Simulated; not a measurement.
# Pb4O4H4I4, a composed functional: a self-consistent calculation at fixed positions

Program: an electronic-structure code (development build), plane waves with its own PAW datasets. The cell matches entry 9017629 of the Crystallography Open Database, at 1.025 times its volume per atom.

## Input

Lengths are in Å, energies in eV and positions fractional. Keys for the starting density, mixing and convergence are left out.

```yaml
crystal:
  lattice:
    - [7.889633, 0.0, 0.0]
    - [0.0, 4.245805, 0.0]
    - [0.0, 0.0, 10.55971]
  atoms:
    - { symbol: Pb, position: [0.8194, 0.25, 0.58142] }
    - { symbol: Pb, position: [0.6806, 0.75, 0.08142] }
    - { symbol: Pb, position: [0.3194, 0.25, 0.91858] }
    - { symbol: Pb, position: [0.1806, 0.75, 0.41858] }
    - { symbol: O, position: [0.881, 0.75, 0.473] }
    - { symbol: O, position: [0.619, 0.25, 0.973] }
    - { symbol: O, position: [0.381, 0.75, 0.027] }
    - { symbol: O, position: [0.119, 0.25, 0.527] }
    - { symbol: H, position: [0.76, 0.75, 0.41] }
    - { symbol: H, position: [0.74, 0.25, 0.91] }
    - { symbol: H, position: [0.26, 0.75, 0.09] }
    - { symbol: H, position: [0.24, 0.25, 0.59] }
    - { symbol: I, position: [0.5471, 0.25, 0.3206] }
    - { symbol: I, position: [0.9529, 0.75, 0.8206] }
    - { symbol: I, position: [0.0471, 0.25, 0.1794] }
    - { symbol: I, position: [0.4529, 0.75, 0.6794] }
kpoints:
  mp_grid: { grid: [3, 4, 2], shift: [0.0, 0.0, 0.5] }
magnetization:
  spin_polarized: false
scf:
  occupations: { method: fermi_dirac }
  lower_state_search: "off"
hamiltonian:
  pseudopotentials: { kind: paw }
  xc: { exchange: { b88: 0.77, rpw86: 0.23 }, correlation: pbesol }
basis:
  ecutwfc: 420
```

## Result

- Free energy: -80462.7538 eV per cell, -5028.9221 eV per atom (its zero depends on the PAW datasets)
- Energy extrapolated to zero smearing: -80462.7538 eV per cell
- Valence electrons: 152
- k-points at the start of the run: 6
- Spin: not polarised

Electrons near each atom are the smooth valence density's integral over a sphere (radii in Å: Pb 1.40, O 0.95, H 0.66, I 1.40). The spheres may overlap, only waves up to 11 Å⁻¹ are summed, and the values aren't ionic charges.

| Atom | Electrons |
|---|---|
| Pb 1 | 11.81 |
| Pb 2 | 11.81 |
| Pb 3 | 11.81 |
| Pb 4 | 11.81 |
| O 5 | 5.65 |
| O 6 | 5.65 |
| O 7 | 5.65 |
| O 8 | 5.65 |
| H 9 | 0.68 |
| H 10 | 0.68 |
| H 11 | 0.68 |
| H 12 | 0.68 |
| I 13 | 15.10 |
| I 14 | 15.10 |
| I 15 | 15.10 |
| I 16 | 15.10 |

Long-wave Fourier components of the smooth valence density, as its integral over the cell times exp(-iG·r), in electrons:

| h k l | d, Å | Re | Im |
|---|---|---|---|
| 1 0 1 | 6.320 | -9.31 | 0.00 |
| 1 0 -1 | 6.320 | -9.31 | 0.00 |
| 0 0 2 | 5.280 | 9.17 | 0.00 |
| 1 0 2 | 4.388 | 11.8 | 0.00 |
| 1 0 -2 | 4.388 | -11.8 | 0.00 |
| 2 0 0 | 3.945 | 15.9 | 0.00 |
| 0 1 1 | 3.939 | -21.5 | 0.00 |
| 0 1 -1 | 3.939 | 21.5 | 0.00 |
| 2 0 1 | 3.695 | -33.7 | 0.00 |
| 2 0 -1 | 3.695 | 33.7 | 0.00 |
| 1 1 1 | 3.524 | -17.8 | 0.00 |
| 1 1 -1 | 3.524 | -17.8 | 0.00 |
| 1 -1 1 | 3.524 | 17.8 | 0.00 |
| 1 -1 -1 | 3.524 | 17.8 | 0.00 |

This state isn't known to be the ground state.
